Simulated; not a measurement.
# YSbNi, a composed functional: a self-consistent calculation at fixed positions

Program: an electronic-structure code (development build), plane waves with its own PAW datasets. The cell is strained, with displaced atoms. It was generated, and needn't be a real material.

## Input

Lengths are in Å, energies in eV and positions fractional. Keys for the starting density, mixing and convergence are left out.

```yaml
crystal:
  lattice:
    - [-0.045572, 3.255195, 3.263774]
    - [3.127693, 0.031748, 3.186454]
    - [3.233545, 3.283727, -0.074104]
  atoms:
    - { symbol: "Y", position: [0.487892, 0.512364, 0.507822] }
    - { symbol: Sb, position: [0.005382, 0.004158, 0.997553] }
    - { symbol: Ni, position: [0.243601, 0.248277, 0.252832] }
kpoints:
  mp_grid: { grid: [5, 5, 5], shift: [0.5, 0.0, 0.0] }
magnetization:
  spin_polarized: false
scf:
  occupations: { method: fermi_dirac }
  lower_state_search: "off"
hamiltonian:
  pseudopotentials: { kind: paw }
  xc: { exchange: pbe, correlation: vwn5 }
basis:
  ecutwfc: 420
```

## Result

- Free energy: -16309.1245 eV per cell, -5436.3748 eV per atom (its zero depends on the PAW datasets)
- Energy extrapolated to zero smearing: -16309.1221 eV per cell
- Valence electrons: 44
- k-points at the start of the run: 63
- Spin: not polarised

Electrons near each atom are the smooth valence density's integral over a sphere (radii in Å: Y 1.40, Sb 1.40, Ni 1.38). The spheres may overlap, only waves up to 11 Å⁻¹ are summed, and the values aren't ionic charges.

| Atom | Electrons |
|---|---|
| Y 1 | 8.96 |
| Sb 2 | 13.25 |
| Ni 3 | 17.66 |

Long-wave Fourier components of the smooth valence density, as the integral over the cell of the density times exp(-iG·r), in electrons:

| h k l | d, Å | Re | Im |
|---|---|---|---|
| 0 0 1 | 3.821 | 3.70 | -14.7 |
| 1 0 0 | 3.776 | 4.56 | -15.9 |
| 1 1 1 | 3.705 | 3.42 | 14.9 |
| 0 1 0 | 3.657 | 4.10 | -14.7 |
| 1 1 0 | 3.260 | 1.09 | -1.31 |
| 1 0 1 | 3.253 | 1.07 | -0.33 |
| 0 1 1 | 3.200 | 0.90 | -0.72 |
| 1 0 -1 | 2.339 | 22.5 | 0.82 |
| 2 1 1 | 2.304 | 22.2 | 0.42 |
| 1 1 2 | 2.303 | 22.2 | -0.39 |
| 0 1 -1 | 2.301 | 22.2 | -0.04 |
| 1 -1 0 | 2.260 | 21.7 | 0.82 |
| 1 2 1 | 2.232 | 21.5 | -0.40 |
| 1 1 -1 | 1.990 | 3.66 | -10.9 |

This state isn't known to be the ground state. Spin polarisation was switched off, and a magnetic state may lie much lower.
